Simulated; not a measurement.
# PdO2Ag2, revPBE with spin-orbit coupling: a self-consistent calculation at fixed positions

Program: an electronic-structure code (development build), plane waves with its own PAW datasets. The cell is strained, with displaced atoms. It was generated, and needn't be a real material.

## Input

Lengths are in Å, energies in eV and positions fractional. Keys for the starting density, mixing and convergence are left out.

```yaml
crystal:
  lattice:
    - [-0.053811, 3.052242, 0.016727]
    - [4.678497, -0.08149, 0.064515]
    - [2.242253, 1.457858, -5.011217]
  atoms:
    - { symbol: Pd, position: [0.972518, 0.004415, 0.010915], spin: 1, spin_axis: [0.39474, 0.25665, -0.88222] }
    - { symbol: O, position: [0.381303, 0.841877, 0.281815] }
    - { symbol: O, position: [0.61419, 0.157045, 0.717358] }
    - { symbol: Ag, position: [0.369941, 0.353798, 0.272643] }
    - { symbol: Ag, position: [0.62122, 0.644487, 0.708259] }
kpoints:
  mp_grid: { grid: [6, 4, 4], shift: [0.0, 0.0, 0.5] }
magnetization:
  noncollinear: true
  spin_orbit: true
scf:
  occupations: { method: fermi_dirac, width: 0.1163 }
hamiltonian:
  pseudopotentials: { kind: paw_fr }
  xc: revpbe
basis:
  ecutwfc: 420
```

## Result

- Free energy: -23310.8939 eV per cell, -4662.1788 eV per atom (its zero depends on the PAW datasets)
- Energy extrapolated to zero smearing: -23310.8783 eV per cell
- Valence electrons: 68
- k-points at the start of the run: 96
- Spin: spinor wavefunctions, with every site's spin moment under 0.01 μB

Electrons near each atom are the smooth valence density's integral over a sphere (radii in Å: Pd 1.40, O 0.95, Ag 1.40). The spheres may overlap, only waves up to 11 Å⁻¹ are summed, and the values aren't ionic charges.

| Atom | Electrons |
|---|---|
| Pd 1 | 17.42 |
| O 2 | 5.57 |
| O 3 | 5.52 |
| Ag 4 | 17.91 |
| Ag 5 | 17.91 |

Long-wave Fourier components of the smooth valence density, as its integral over the cell times exp(-iG·r), in electrons:

| h k l | d, Å | Re | Im |
|---|---|---|---|
| 0 0 1 | 5.050 | 6.49 | -1.42 |
| 0 1 0 | 4.288 | 1.16 | -0.50 |
| 0 1 1 | 4.198 | 1.51 | -2.61 |
| 1 0 0 | 2.930 | -12.7 | 1.38 |
| 1 0 1 | 2.911 | -6.72 | -0.10 |
| 0 1 -1 | 2.769 | 24.3 | -0.73 |
| 0 1 2 | 2.696 | 23.7 | 0.75 |
| 1 -1 0 | 2.597 | 24.7 | 2.46 |
| 0 0 2 | 2.525 | -17.2 | -3.84 |
| 1 1 1 | 2.515 | 23.9 | 2.62 |
| 0 2 1 | 2.337 | 36.2 | 0.41 |
| 1 -1 1 | 2.315 | 5.75 | 0.71 |
| 1 -1 -1 | 2.304 | 6.76 | 2.44 |
| 1 0 -1 | 2.274 | 30.7 | 1.66 |

This state isn't known to be the ground state.
